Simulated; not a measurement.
# V2O8Mo, PBE: a self-consistent calculation at fixed positions

Program: an electronic-structure code (development build), plane waves with its own PAW datasets. The cell is strained, with displaced atoms. It was generated, and needn't be a real material.

## Input

Lengths are in Å, energies in eV and positions fractional. Keys for the starting density, mixing and convergence are left out.

```yaml
crystal:
  lattice:
    - [-0.01329, 3.509129, -0.015733]
    - [9.433014, -1.790176, -0.257048]
    - [0.112794, 0.017949, -4.166045]
  atoms:
    - { symbol: V, position: [0.170529, 0.373443, 0.029843] }
    - { symbol: V, position: [0.818701, 0.628379, 0.019912] }
    - { symbol: O, position: [0.187552, 0.383345, 0.469984] }
    - { symbol: O, position: [0.811165, 0.626753, 0.488712] }
    - { symbol: O, position: [0.116436, 0.198784, 0.918755] }
    - { symbol: O, position: [0.907667, 0.812845, 0.899403] }
    - { symbol: Mo, position: [0.994466, 0.996032, 0.028246] }
    - { symbol: O, position: [0.695537, 0.400936, 0.886538] }
    - { symbol: O, position: [0.294699, 0.598524, 0.889744] }
    - { symbol: O, position: [0.005495, 0.004713, 0.454219] }
    - { symbol: O, position: [0.47846, 0.003255, 0.067087] }
kpoints:
  mp_grid: { grid: [5, 2, 4], shift: [0.5, 0.5, 0.5] }
magnetization:
  spin_polarized: false
scf:
  occupations: { method: fermi_dirac, width: 0.0243 }
  lower_state_search: "off"
hamiltonian:
  pseudopotentials: { kind: paw }
  xc: pbe
basis:
  ecutwfc: 420
```

## Result

- Free energy: -15319.1117 eV per cell, -1392.6465 eV per atom (its zero depends on the PAW datasets)
- Energy extrapolated to zero smearing: -15319.1117 eV per cell
- Valence electrons: 88
- k-points at the start of the run: 20
- Spin: not polarised

Electrons near each atom are the smooth valence density's integral over a sphere (radii in Å: V 1.40, O 0.95, Mo 1.40). The spheres may overlap, only waves up to 11 Å⁻¹ are summed, and the values aren't ionic charges.

| Atom | Electrons |
|---|---|
| V 1 | 13.59 |
| V 2 | 13.25 |
| O 3 | 5.49 |
| O 4 | 5.44 |
| O 5 | 5.74 |
| O 6 | 5.78 |
| Mo 7 | 14.49 |
| O 8 | 5.69 |
| O 9 | 5.70 |
| O 10 | 5.67 |
| O 11 | 6.00 |

Long-wave Fourier components of the smooth valence density, as its integral over the cell times exp(-iG·r), in electrons:

| h k l | d, Å | Re | Im |
|---|---|---|---|
| 0 1 0 | 9.415 | -6.28 | 0.20 |
| 0 2 0 | 4.708 | 16.2 | 0.58 |
| 0 0 1 | 4.161 | 34.7 | 2.45 |
| 0 1 1 | 3.886 | -1.42 | -5.76 |
| 0 1 -1 | 3.731 | 0.90 | 5.11 |
| 1 -1 0 | 3.454 | 23.1 | -0.74 |
| 1 0 0 | 3.445 | 24.7 | -0.94 |
| 0 2 1 | 3.207 | 3.45 | -5.81 |
| 0 3 0 | 3.139 | 29.9 | 0.01 |
| 1 -2 0 | 3.073 | -9.94 | -1.84 |
| 1 1 0 | 3.053 | -11.7 | -0.04 |
| 0 2 -1 | 3.036 | 2.62 | 6.95 |
| 1 0 1 | 2.679 | 4.92 | -0.99 |
| 1 -1 -1 | 2.659 | 3.54 | -0.75 |

This state isn't known to be the ground state.
